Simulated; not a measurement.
# H, a composed functional: a self-consistent calculation at fixed positions

Program: an electronic-structure code (development build), plane waves with its own PAW datasets. The cell is a known structure type with other elements put in, then strained and with its atoms displaced. It was generated, and needn't be a real material.

## Input

Lengths are in Å, energies in eV and positions fractional. Keys for the starting density, mixing and convergence are left out.

```yaml
crystal:
  lattice:
    - [-0.000138, 1.500525, 1.504832]
    - [1.501465, 0.00049, 1.504204]
    - [1.501816, 1.500248, 0.000139]
  atoms:
    - { symbol: H, position: [0.994003, 0.029328, 0.978821] }
kpoints:
  mp_grid: { grid: [10, 10, 10], shift: [0.5, 0.5, 0.0] }
magnetization:
  spin_polarized: false
scf:
  occupations: { method: fermi_dirac }
  lower_state_search: "off"
hamiltonian:
  pseudopotentials: { kind: paw }
  xc:
    exchange: { pbe: { weight: 1.0, kappa: 0.674, mu: 0.122 } }
    correlation: pbesol
basis:
  ecutwfc: 420
```

## Result

- Free energy: -14.0516 eV per cell, -14.0516 eV per atom (its zero depends on the PAW datasets)
- Energy extrapolated to zero smearing: -14.0475 eV per cell
- Valence electrons: 1
- k-points at the start of the run: 500
- Spin: not polarised

Electrons near each atom are the smooth valence density's integral over a sphere (radii in Å: H 0.66). The spheres may overlap, only waves up to 11 Å⁻¹ are summed, and the values aren't ionic charges.

| Atom | Electrons |
|---|---|
| H 1 | 0.40 |

Long-wave Fourier components of the smooth valence density, as its integral over the cell times exp(-iG·r), in electrons:

| h k l | d, Å | Re | Im |
|---|---|---|---|
| 1 0 0 | 1.735 | 0.20 | 0.01 |
| 1 1 1 | 1.735 | 0.20 | 0.00 |
| 0 0 1 | 1.734 | 0.20 | 0.03 |
| 0 1 0 | 1.734 | 0.20 | -0.04 |
| 1 1 0 | 1.504 | 0.14 | -0.02 |
| 0 1 1 | 1.502 | 0.14 | -0.01 |
| 1 0 1 | 1.500 | 0.14 | 0.02 |
| 1 0 -1 | 1.063 | 0.06 | -0.01 |
| 1 2 1 | 1.063 | 0.06 | -0.01 |
| 2 1 1 | 1.063 | 0.06 | 0.00 |
| 0 1 -1 | 1.062 | 0.06 | -0.02 |
| 1 1 2 | 1.061 | 0.06 | 0.01 |
| 1 -1 0 | 1.061 | 0.06 | 0.01 |
| 2 1 0 | 0.907 | 0.04 | 0.00 |

This state isn't known to be the ground state.
